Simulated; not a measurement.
# NdO6C3H3, PBE: a self-consistent calculation at fixed positions

Program: an electronic-structure code (development build), plane waves with its own PAW datasets. The cell is strained, with displaced atoms. It was generated, and needn't be a real material.

## Input

Lengths are in Å, energies in eV and positions fractional. Keys for the starting density, mixing and convergence are left out.

```yaml
crystal:
  lattice:
    - [5.336393, 2.942397, 1.546543]
    - [-5.4615, 3.223401, 1.401377]
    - [0.180803, -6.028875, 1.164899]
  atoms:
    - { symbol: Nd, position: [0.810828, 0.817132, 0.817546] }
    - { symbol: O, position: [0.208228, 0.206875, 0.457883] }
    - { symbol: O, position: [0.457387, 0.21453, 0.212882] }
    - { symbol: O, position: [0.225403, 0.448865, 0.212595] }
    - { symbol: O, position: [0.927383, 0.529703, 0.921992] }
    - { symbol: O, position: [0.909796, 0.900899, 0.510999] }
    - { symbol: O, position: [0.500994, 0.898381, 0.897075] }
    - { symbol: C, position: [0.171942, 0.632645, 0.168051] }
    - { symbol: C, position: [0.194533, 0.199174, 0.661365] }
    - { symbol: C, position: [0.661287, 0.191121, 0.204384] }
    - { symbol: H, position: [0.396826, 0.907438, 0.410439] }
    - { symbol: H, position: [0.421581, 0.42134, 0.932385] }
    - { symbol: H, position: [0.946716, 0.422252, 0.40996] }
kpoints:
  mp_grid: { grid: [5, 5, 5], shift: [0.0, 0.5, 0.0] }
magnetization:
  spin_polarized: false
scf:
  occupations: { method: fermi_dirac }
  lower_state_search: "off"
hamiltonian:
  pseudopotentials: { kind: paw }
  xc: pbe
basis:
  ecutwfc: 420
```

## Result

- Free energy: -11535.8334 eV per cell, -887.3718 eV per atom (its zero depends on the PAW datasets)
- Energy extrapolated to zero smearing: -11535.5211 eV per cell
- Valence electrons: 65
- k-points at the start of the run: 63
- Spin: not polarised

Electrons near each atom are the smooth valence density's integral over a sphere (radii in Å: Nd 1.40, O 0.95, C 1.06, H 0.66). The spheres may overlap, only waves up to 11 Å⁻¹ are summed, and the values aren't ionic charges.

| Atom | Electrons |
|---|---|
| Nd 1 | 11.43 |
| O 2 | 5.90 |
| O 3 | 5.81 |
| O 4 | 5.71 |
| O 5 | 6.00 |
| O 6 | 5.79 |
| O 7 | 5.89 |
| C 8 | 5.15 |
| C 9 | 5.06 |
| C 10 | 4.98 |
| H 11 | 0.93 |
| H 12 | 0.98 |
| H 13 | 0.85 |

Long-wave Fourier components of the smooth valence density, as the integral over the cell of the density times exp(-iG·r), in electrons:

| h k l | d, Å | Re | Im |
|---|---|---|---|
| 0 1 -1 | 5.408 | 9.62 | -0.03 |
| 1 -1 0 | 5.391 | 10.1 | 0.37 |
| 1 0 -1 | 5.163 | 8.93 | -0.22 |
| 1 0 0 | 3.825 | 4.21 | -1.59 |
| 0 1 0 | 3.781 | 3.59 | -0.11 |
| 0 0 1 | 3.648 | 4.20 | -0.91 |
| 1 -2 1 | 3.167 | -6.34 | 0.96 |
| 1 1 -1 | 3.155 | -13.5 | 8.75 |
| 1 -1 1 | 3.091 | -13.5 | 7.49 |
| 1 1 -2 | 3.029 | -6.43 | -0.37 |
| 2 -1 -1 | 3.020 | -5.96 | 1.07 |
| 1 -1 -1 | 2.956 | -11.9 | -6.53 |
| 0 2 -1 | 2.740 | 12.3 | 0.21 |
| 2 -1 0 | 2.716 | 11.6 | -0.26 |

This state isn't known to be the ground state. Spin polarisation was switched off, and a magnetic state may lie much lower.
